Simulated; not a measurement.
# O7S2Ni2F, PBE: a self-consistent calculation at fixed positions

Program: an electronic-structure code (development build), plane waves with its own PAW datasets. The cell is a crystal's, with a point defect. It was generated, and needn't be a real material.

## Input

Lengths are in Å, energies in eV and positions fractional. Keys for the starting density, mixing and convergence are left out.

```yaml
crystal:
  lattice:
    - [2.709688, 3.988065, 0.026769]
    - [2.759314, -4.020687, -0.062871]
    - [0.044387, -0.072448, -6.553685]
  atoms:
    - { symbol: O, position: [0.242053, 0.731905, 0.945295] }
    - { symbol: O, position: [0.761988, 0.252839, 0.450996] }
    - { symbol: O, position: [0.754267, 0.246035, 0.038861] }
    - { symbol: O, position: [0.247108, 0.739984, 0.538031] }
    - { symbol: S, position: [0.363299, 0.642863, 0.746707] }
    - { symbol: S, position: [0.622609, 0.349538, 0.250912] }
    - { symbol: Ni, position: [0.002982, 0.002701, 0.008811] }
    - { symbol: Ni, position: [0.003597, 0.996478, 0.50083] }
    - { symbol: O, position: [0.734587, 0.771342, 0.751124] }
    - { symbol: F, position: [0.284296, 0.236439, 0.263782] }
    - { symbol: O, position: [0.781378, 0.728442, 0.25421] }
    - { symbol: O, position: [0.238678, 0.279215, 0.750702] }
kpoints:
  mp_grid: { grid: [4, 4, 3], shift: [0.5, 0.0, 0.5] }
magnetization:
  spin_polarized: false
scf:
  occupations: { method: fermi_dirac }
  lower_state_search: "off"
hamiltonian:
  pseudopotentials: { kind: paw }
  xc: pbe
total_charge: 1
basis:
  ecutwfc: 420
```

## Result

- Free energy: -18257.7264 eV per cell, -1521.4772 eV per atom (its zero depends on the PAW datasets)
- Energy extrapolated to zero smearing: -18257.5939 eV per cell
- Valence electrons: 96
- k-points at the start of the run: 24
- Spin: not polarised

Electrons near each atom are the smooth valence density's integral over a sphere (radii in Å: O 0.95, S 1.32, Ni 1.38, F 0.96). The spheres may overlap, only waves up to 11 Å⁻¹ are summed, and the values aren't ionic charges.

| Atom | Electrons |
|---|---|
| O 1 | 5.73 |
| O 2 | 5.67 |
| O 3 | 5.57 |
| O 4 | 5.70 |
| S 5 | 7.66 |
| S 6 | 7.62 |
| Ni 7 | 17.26 |
| Ni 8 | 17.36 |
| O 9 | 5.62 |
| F 10 | 6.85 |
| O 11 | 5.58 |
| O 12 | 5.64 |

Long-wave Fourier components of the smooth valence density, as its integral over the cell times exp(-iG·r), in electrons:

| h k l | d, Å | Re | Im |
|---|---|---|---|
| 0 0 1 | 6.552 | -0.86 | -1.44 |
| 0 1 0 | 4.541 | 25.1 | -0.85 |
| 1 0 0 | 4.491 | 26.3 | -1.62 |
| 1 -1 0 | 4.003 | 28.5 | -0.57 |
| 0 1 1 | 3.774 | -11.3 | -1.66 |
| 1 0 -1 | 3.707 | -9.02 | 1.19 |
| 1 0 1 | 3.701 | 9.05 | 0.24 |
| 0 1 -1 | 3.692 | 11.0 | 0.70 |
| 1 -1 -1 | 3.450 | 10.3 | 2.40 |
| 1 -1 1 | 3.383 | -11.0 | -0.72 |
| 0 0 2 | 3.276 | 19.0 | 0.86 |
| 1 1 0 | 2.734 | 28.2 | 1.93 |
| 0 1 2 | 2.687 | 27.8 | -0.85 |
| 1 0 -2 | 2.649 | 27.7 | 1.91 |

This state isn't known to be the ground state.
